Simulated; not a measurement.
# As4Er2Ni8, PBE: a self-consistent calculation at fixed positions

Program: an electronic-structure code (development build), plane waves with its own PAW datasets. The cell is disordered. It was generated, and needn't be a real material.

## Input

Lengths are in Å, energies in eV and positions fractional. Keys for the starting density, mixing and convergence are left out.

```yaml
crystal:
  lattice:
    - [4.930866, 0.761169, -0.68206]
    - [-0.122408, 6.108332, -1.270994]
    - [0.165287, 0.280918, 6.619771]
  atoms:
    - { symbol: As, position: [0.302683, 0.247622, 0.693863] }
    - { symbol: As, position: [0.330588, 0.919909, 0.440755] }
    - { symbol: As, position: [0.867602, 0.382411, 0.916669] }
    - { symbol: As, position: [0.035276, 0.822289, 0.167217] }
    - { symbol: Er, position: [0.097029, 0.319895, 0.315064] }
    - { symbol: Er, position: [0.601064, 0.842401, 0.798657] }
    - { symbol: Ni, position: [0.508278, 0.248391, 0.019639] }
    - { symbol: Ni, position: [0.924451, 0.836285, 0.499162] }
    - { symbol: Ni, position: [0.08402, 0.996795, 0.893199] }
    - { symbol: Ni, position: [0.732154, 0.226827, 0.588551] }
    - { symbol: Ni, position: [0.430514, 0.625245, 0.065828] }
    - { symbol: Ni, position: [0.640514, 0.025072, 0.265869] }
    - { symbol: Ni, position: [0.572676, 0.486656, 0.370418] }
    - { symbol: Ni, position: [0.106421, 0.607698, 0.782812] }
kpoints:
  mp_grid: { grid: [4, 3, 3], shift: [0.0, 0.0, 0.0] }
magnetization:
  spin_polarized: false
scf:
  occupations: { method: fermi_dirac }
  lower_state_search: "off"
hamiltonian:
  pseudopotentials: { kind: paw }
  xc: pbe
basis:
  ecutwfc: 420
```

## Result

- Free energy: -90314.5019 eV per cell, -6451.0358 eV per atom (its zero depends on the PAW datasets)
- Energy extrapolated to zero smearing: -90313.8438 eV per cell
- Valence electrons: 248
- k-points at the start of the run: 19
- Spin: not polarised

Electrons near each atom are the smooth valence density's integral over a sphere (radii in Å: As 1.40, Er 1.40, Ni 1.38). The spheres may overlap, only waves up to 11 Å⁻¹ are summed, and the values aren't ionic charges.

| Atom | Electrons |
|---|---|
| As 1 | 14.52 |
| As 2 | 14.60 |
| As 3 | 14.39 |
| As 4 | 14.59 |
| Er 5 | 20.18 |
| Er 6 | 20.31 |
| Ni 7 | 18.00 |
| Ni 8 | 17.93 |
| Ni 9 | 17.80 |
| Ni 10 | 17.90 |
| Ni 11 | 17.85 |
| Ni 12 | 18.01 |
| Ni 13 | 17.58 |
| Ni 14 | 17.91 |

Long-wave Fourier components of the smooth valence density, as its integral over the cell times exp(-iG·r), in electrons:

| h k l | d, Å | Re | Im |
|---|---|---|---|
| 0 0 1 | 6.518 | 3.64 | 1.45 |
| 0 1 0 | 6.095 | 13.3 | -5.60 |
| 1 0 0 | 4.957 | -5.40 | 2.74 |
| 0 1 -1 | 4.824 | -6.33 | 3.11 |
| 0 1 1 | 4.154 | -14.1 | 8.06 |
| 1 1 0 | 4.145 | 12.6 | 19.2 |
| 1 0 -1 | 4.110 | -9.01 | -24.8 |
| 1 1 -1 | 3.800 | 8.52 | 11.1 |
| 1 0 1 | 3.800 | -5.39 | 0.47 |
| 1 -1 0 | 3.603 | -2.54 | -3.29 |
| 0 0 2 | 3.259 | -4.06 | 30.2 |
| 1 1 1 | 3.257 | 9.33 | -15.5 |
| 1 -1 1 | 3.193 | 3.20 | -7.74 |
| 1 -1 -1 | 3.116 | -5.17 | 12.9 |

This state isn't known to be the ground state.
